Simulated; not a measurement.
# Cd9Y3, a composed functional: a self-consistent calculation at fixed positions

Program: an electronic-structure code (development build), plane waves with its own PAW datasets. The cell is a slab in vacuum. It was generated, and needn't be a real material.

## Input

Lengths are in Å, energies in eV and positions fractional. Keys for the starting density, mixing and convergence are left out.

```yaml
crystal:
  lattice:
    - [5.366305, 0.0, 0.0]
    - [-0.018651, -5.398899, 0.0]
    - [0.0, 0.0, 26.57439946]
  atoms:
    - { symbol: Cd, position: [0.651602, 0.898693, 0.39594063] }
    - { symbol: Cd, position: [0.09023, 0.364657, 0.54604661] }
    - { symbol: Cd, position: [0.601374, 0.865667, 0.67947458] }
    - { symbol: Cd, position: [0.10115, 0.397571, 0.40462926] }
    - { symbol: Cd, position: [0.615552, 0.820525, 0.5388664] }
    - { symbol: Cd, position: [0.171108, 0.325665, 0.68014329] }
    - { symbol: "Y", position: [0.061139, 0.807987, 0.3367042] }
    - { symbol: "Y", position: [0.605969, 0.294579, 0.45192512] }
    - { symbol: "Y", position: [0.128535, 0.863949, 0.63085352] }
    - { symbol: Cd, position: [0.58709, 0.347743, 0.31985671] }
    - { symbol: Cd, position: [0.154078, 0.877121, 0.47125126] }
    - { symbol: Cd, position: [0.640159, 0.370517, 0.61744499] }
kpoints:
  mp_grid: { grid: [4, 4, 1], shift: [0.5, 0.5, 0.0] }
magnetization:
  spin_polarized: false
scf:
  occupations: { method: fermi_dirac }
  lower_state_search: "off"
hamiltonian:
  pseudopotentials: { kind: paw }
  xc:
    exchange: { pbe: { weight: 1.0, kappa: 0.562, mu: 0.2175 } }
    correlation: pbe
efield:
  axis: 3
  dipole_correction: true
  amplitude: 0.03
basis:
  ecutwfc: 420
```

## Result

- Free energy: -85740.4239 eV per cell, -7145.0353 eV per atom (its zero depends on the PAW datasets)
- Energy extrapolated to zero smearing: -85740.2690 eV per cell
- Valence electrons: 213
- k-points at the start of the run: 8
- Spin: not polarised

Electrons near each atom are the smooth valence density's integral over a sphere (radii in Å: Cd 1.40, Y 1.40). The spheres may overlap, only waves up to 11 Å⁻¹ are summed, and the values aren't ionic charges.

| Atom | Electrons |
|---|---|
| Cd 1 | 18.89 |
| Cd 2 | 18.61 |
| Cd 3 | 18.71 |
| Cd 4 | 18.81 |
| Cd 5 | 18.62 |
| Cd 6 | 18.71 |
| Y 7 | 8.79 |
| Y 8 | 8.85 |
| Y 9 | 8.82 |
| Cd 10 | 18.59 |
| Cd 11 | 18.62 |
| Cd 12 | 18.62 |

Long-wave Fourier components of the smooth valence density, as the integral over the cell of the density times exp(-iG·r), in electrons:

| h k l | d, Å | Re | Im |
|---|---|---|---|
| 0 0 1 | 26.574 | -154 | 10.4 |
| 0 0 2 | 13.287 | 31.6 | -5.64 |
| 0 0 3 | 8.858 | 46.8 | -10.3 |
| 0 0 4 | 6.644 | -37.3 | 18.6 |
| 0 1 0 | 5.399 | -3.81 | -8.78 |
| 1 0 0 | 5.366 | -9.45 | 5.36 |
| 0 0 5 | 5.315 | -10.6 | -7.29 |
| 0 1 1 | 5.291 | 0.29 | 3.64 |
| 0 1 -1 | 5.291 | 0.43 | -0.65 |
| 1 0 1 | 5.260 | 7.73 | -3.71 |
| 1 0 -1 | 5.260 | -6.45 | 0.11 |
| 0 1 2 | 5.002 | 2.79 | 17.2 |
| 0 1 -2 | 5.002 | 10.6 | 7.35 |
| 1 0 2 | 4.976 | 13.2 | -0.13 |

This state isn't known to be the ground state.
